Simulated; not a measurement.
# NbSb, LDA: a self-consistent calculation at fixed positions

Program: an electronic-structure code (development build), plane waves with its own PAW datasets. The cell is a known structure type with other elements put in, at an estimated volume. It was generated, and needn't be a real material.

## Input

Lengths are in Å, energies in eV and positions fractional. Keys for the starting density, mixing and convergence are left out.

```yaml
crystal:
  lattice:
    - [0.0, 3.11249871, 3.11249871]
    - [3.11249871, 0.0, 3.11249871]
    - [3.11249871, 3.11249871, 0.0]
  atoms:
    - { symbol: Nb, position: [0.75, 0.75, 0.75], spin: 1, spin_axis: [1.0, 0.0, 0.0] }
    - { symbol: Sb, position: [0.0, 0.0, 0.0] }
kpoints:
  mp_grid: { grid: [5, 5, 5], shift: [0.0, 0.0, 0.0] }
magnetization:
  noncollinear: true
  spin_orbit: false
  spin_spiral: { q: [0.0, 0.0, 0.5] }
scf:
  occupations: { method: methfessel_paxton, width: 0.0609 }
hamiltonian:
  pseudopotentials: { kind: paw }
  xc: lda
basis:
  ecutwfc: 420
```

## Result

- Free energy: -10776.4111 eV per cell, -5388.2055 eV per atom (its zero depends on the PAW datasets)
- Energy extrapolated to zero smearing: -10776.4112 eV per cell
- Valence electrons: 28
- k-points at the start of the run: 19
- Spin: spinor wavefunctions

Electrons near each atom are the smooth valence density's integral over a sphere (radii in Å: Nb 1.40, Sb 1.40). The spheres may overlap, only waves up to 11 Å⁻¹ are summed, and the values aren't ionic charges. The spin moments are the program's own, under a smooth weight round each atom that overlaps its neighbours', so an atom can show some of a neighbour's spin and they needn't add up to the total. Each is in the spiral's frame at its atom.

| Atom | Electrons | Spin moment (x, y, z), μB |
|---|---|---|
| Nb 1 | 11.26 | 0.42, 0.00, 0.00 |
| Sb 2 | 13.45 | 0.01, 0.00, 0.00 |

Long-wave Fourier components of the smooth valence density, as its integral over the cell times exp(-iG·r), in electrons:

| h k l | d, Å | Re | Im |
|---|---|---|---|
| 0 0 1 | 3.594 | 10.2 | 8.00 |
| 0 1 0 | 3.594 | 10.2 | 7.99 |
| 1 0 0 | 3.594 | 10.2 | 7.99 |
| 1 1 1 | 3.594 | 10.2 | -7.99 |
| 0 1 1 | 3.112 | 2.17 | 0.00 |
| 1 0 1 | 3.112 | 2.17 | 0.00 |
| 1 1 0 | 3.112 | 2.17 | 0.00 |
| 1 2 1 | 2.201 | 11.0 | 0.00 |
| 2 1 1 | 2.201 | 11.0 | 0.00 |
| 0 1 -1 | 2.201 | 11.0 | 0.00 |
| 1 0 -1 | 2.201 | 11.0 | 0.00 |
| 1 1 2 | 2.201 | 11.0 | 0.00 |
| 1 -1 0 | 2.201 | 11.0 | 0.00 |
| 0 1 2 | 1.877 | 5.31 | -3.28 |

This state isn't known to be the ground state.
